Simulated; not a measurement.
# VCl3Rb, r2SCAN +U: a self-consistent calculation at fixed positions

Program: an electronic-structure code (development build), plane waves with its own PAW datasets. The cell is a known structure type with other elements put in, at an estimated volume. It was generated, and needn't be a real material.

## Input

Lengths are in Å, energies in eV and positions fractional. Keys for the starting density, mixing and convergence are left out.

```yaml
crystal:
  lattice:
    - [5.09754524, 0.0, 0.0]
    - [0.0, 5.09754524, 0.0]
    - [0.0, 0.0, 5.09754524]
  atoms:
    - { symbol: V, position: [0.0, 0.0, 0.0], spin: 3.0 }
    - { symbol: Cl, position: [0.5, 0.0, 0.0] }
    - { symbol: Cl, position: [0.0, 0.5, 0.0] }
    - { symbol: Cl, position: [0.0, 0.0, 0.5] }
    - { symbol: Rb, position: [0.5, 0.5, 0.5] }
kpoints:
  mp_grid: { grid: [4, 4, 4], shift: [0.0, 0.0, 0.0] }
magnetization:
  spin_polarized: true
scf:
  occupations: { method: fermi_dirac, width: 0.0321 }
hamiltonian:
  pseudopotentials: { kind: paw }
  xc: r2scan
  hubbard:
    projectors: all-electron-ortho-atomic
    sites: [{ species: V, l: d, u_eff: 4.8 }]
basis:
  ecutwfc: 500
```

## Result

- Free energy: -9453.9998 eV per cell, -1890.8000 eV per atom (its zero depends on the PAW datasets)
- Energy extrapolated to zero smearing: -9453.9998 eV per cell
- Valence electrons: 43
- k-points at the start of the run: 10
- Spin: collinear
- Total spin moment of the cell: about 3.0 μB

Electrons near each atom are the smooth valence density's integral over a sphere (radii in Å: V 1.40, Cl 1.28, Rb 1.40). The spheres may overlap, only waves up to 11 Å⁻¹ are summed, and the values aren't ionic charges. The spin moments are the program's own, from other spheres that don't overlap.

| Atom | Electrons | Spin moment, μB |
|---|---|---|
| V 1 | 11.69 | 2.58 |
| Cl 2 | 6.29 | 0.00 |
| Cl 3 | 6.29 | 0.00 |
| Cl 4 | 6.29 | 0.00 |
| Rb 5 | 7.44 | 0.00 |

Eigenvalues of the Hubbard occupation matrices (spin up; spin down):

- V 1 3d: 0.10 0.10 1.00 1.00 1.00; 0.02 0.02 0.02 0.09 0.09

Long-wave Fourier components of the smooth valence density, as its integral over the cell times exp(-iG·r), in electrons:

| h k l | d, Å | Re | Im |
|---|---|---|---|
| 0 0 1 | 5.098 | 9.72 | 0.00 |
| 0 1 0 | 5.098 | 9.72 | 0.00 |
| 1 0 0 | 5.098 | 9.72 | 0.00 |
| 0 1 1 | 3.604 | 9.86 | 0.00 |
| 0 1 -1 | 3.604 | 9.86 | 0.00 |
| 1 0 1 | 3.604 | 9.86 | 0.00 |
| 1 0 -1 | 3.604 | 9.86 | 0.00 |
| 1 1 0 | 3.604 | 9.86 | 0.00 |
| 1 -1 0 | 3.604 | 9.86 | 0.00 |
| 1 1 1 | 2.943 | -6.19 | 0.00 |
| 1 1 -1 | 2.943 | -6.19 | 0.00 |
| 1 -1 1 | 2.943 | -6.19 | 0.00 |
| 1 -1 -1 | 2.943 | -6.19 | 0.00 |
| 0 0 2 | 2.549 | 18.6 | 0.00 |

This state isn't known to be the ground state.
